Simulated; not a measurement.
# Sn2Zr6, r2SCAN: a self-consistent calculation at fixed positions

Program: an electronic-structure code (development build), plane waves with its own PAW datasets. The cell is a known structure type with other elements put in, at an estimated volume. It was generated, and needn't be a real material.

## Input

Lengths are in Å, energies in eV and positions fractional. Keys for the starting density, mixing and convergence are left out.

```yaml
crystal:
  lattice:
    - [6.00441, 0.0, 0.0]
    - [-3.002205, 5.199973, 0.0]
    - [0.0, 0.0, 4.803317]
  atoms:
    - { symbol: Sn, position: [0.3333, 0.6667, 0.25] }
    - { symbol: Sn, position: [0.6666, 0.3333, 0.75] }
    - { symbol: Zr, position: [0.833, 0.666, 0.25] }
    - { symbol: Zr, position: [0.167, 0.833, 0.75] }
    - { symbol: Zr, position: [0.334, 0.167, 0.25] }
    - { symbol: Zr, position: [0.167, 0.334, 0.75] }
    - { symbol: Zr, position: [0.833, 0.167, 0.25] }
    - { symbol: Zr, position: [0.666, 0.833, 0.75] }
kpoints:
  mp_grid: { grid: [4, 4, 4], shift: [0.0, 0.0, 0.5] }
magnetization:
  spin_polarized: false
scf:
  occupations: { method: cold, width: 0.0375 }
  lower_state_search: "off"
hamiltonian:
  pseudopotentials: { kind: paw }
  xc: r2scan
basis:
  ecutwfc: 500
```

## Result

- Free energy: -37248.5568 eV per cell, -4656.0696 eV per atom (its zero depends on the PAW datasets)
- Energy extrapolated to zero smearing: -37248.5561 eV per cell
- Valence electrons: 100
- k-points at the start of the run: 14
- Spin: not polarised

Electrons near each atom are the smooth valence density's integral over a sphere (radii in Å: Sn 1.40, Zr 1.40). The spheres may overlap, only waves up to 11 Å⁻¹ are summed, and the values aren't ionic charges.

| Atom | Electrons |
|---|---|
| Sn 1 | 12.72 |
| Sn 2 | 12.72 |
| Zr 3 | 10.38 |
| Zr 4 | 10.38 |
| Zr 5 | 10.38 |
| Zr 6 | 10.38 |
| Zr 7 | 10.38 |
| Zr 8 | 10.38 |

Long-wave Fourier components of the smooth valence density, as its integral over the cell times exp(-iG·r), in electrons:

| h k l | d, Å | Re | Im |
|---|---|---|---|
| 0 1 0 | 5.200 | -2.24 | 0.00 |
| 1 0 0 | 5.200 | -2.24 | 0.00 |
| 1 -1 0 | 5.200 | -2.24 | 0.00 |
| 0 1 1 | 3.528 | 3.77 | 0.00 |
| 0 1 -1 | 3.528 | -3.77 | 0.00 |
| 1 0 1 | 3.528 | -3.77 | -0.01 |
| 1 0 -1 | 3.528 | 3.77 | 0.01 |
| 1 -1 1 | 3.528 | 3.77 | 0.01 |
| 1 -1 -1 | 3.528 | -3.77 | -0.01 |
| 1 1 0 | 3.002 | 4.64 | 0.01 |
| 1 -2 0 | 3.002 | 4.64 | 0.01 |
| 2 -1 0 | 3.002 | 4.64 | 0.01 |
| 0 2 0 | 2.600 | -22.0 | 0.00 |
| 2 0 0 | 2.600 | -22.0 | 0.00 |

This state isn't known to be the ground state.
